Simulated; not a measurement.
# YNiS2, r2SCAN: a self-consistent calculation at fixed positions

Program: an electronic-structure code (development build), plane waves with its own PAW datasets. The cell is a known structure type with other elements put in, at an estimated volume. It was generated, and needn't be a real material.

## Input

Lengths are in Å, energies in eV and positions fractional. Keys for the starting density, mixing and convergence are left out.

```yaml
crystal:
  lattice:
    - [3.694303, 0.0, 0.0]
    - [-1.847152, 3.199363, 0.0]
    - [0.0, -2.132905, 6.700996]
  atoms:
    - { symbol: "Y", position: [0.5, 0.0, 0.5] }
    - { symbol: Ni, position: [0.0, 0.0, 0.0] }
    - { symbol: S, position: [0.23444, 0.46888, 0.70332] }
    - { symbol: S, position: [0.76556, 0.53112, 0.29668] }
kpoints:
  mp_grid: { grid: [6, 6, 3], shift: [0.0, 0.0, 0.5] }
magnetization:
  spin_polarized: false
scf:
  occupations: { method: fermi_dirac }
  lower_state_search: "off"
hamiltonian:
  pseudopotentials: { kind: paw }
  xc: r2scan
basis:
  ecutwfc: 500
```

## Result

- Free energy: -11519.5448 eV per cell, -2879.8862 eV per atom (its zero depends on the PAW datasets)
- Energy extrapolated to zero smearing: -11519.4477 eV per cell
- Valence electrons: 41
- k-points at the start of the run: 34
- Spin: not polarised

Electrons near each atom are the smooth valence density's integral over a sphere (radii in Å: Y 1.40, Ni 1.38, S 1.32). The spheres may overlap, only waves up to 11 Å⁻¹ are summed, and the values aren't ionic charges.

| Atom | Electrons |
|---|---|
| Y 1 | 9.23 |
| Ni 2 | 16.85 |
| S 3 | 5.54 |
| S 4 | 5.54 |

Long-wave Fourier components of the smooth valence density, as its integral over the cell times exp(-iG·r), in electrons:

| h k l | d, Å | Re | Im |
|---|---|---|---|
| 0 0 1 | 6.701 | 4.71 | 0.00 |
| 0 0 2 | 3.350 | 14.9 | 0.00 |
| 0 1 -1 | 3.160 | 8.93 | 0.00 |
| 1 -1 0 | 3.160 | 8.93 | 0.00 |
| 1 0 0 | 3.160 | 8.93 | 0.00 |
| 0 1 0 | 3.049 | 13.6 | 0.00 |
| 1 -1 1 | 3.049 | 13.6 | 0.00 |
| 1 0 -1 | 3.049 | 13.6 | 0.00 |
| 0 1 -2 | 2.699 | 21.6 | 0.00 |
| 1 -1 -1 | 2.699 | 21.6 | 0.00 |
| 1 0 1 | 2.699 | 21.6 | 0.00 |
| 0 1 1 | 2.503 | 10.0 | 0.00 |
| 1 0 -2 | 2.503 | 10.0 | 0.00 |
| 1 -1 2 | 2.503 | 10.0 | 0.00 |

This state isn't known to be the ground state.
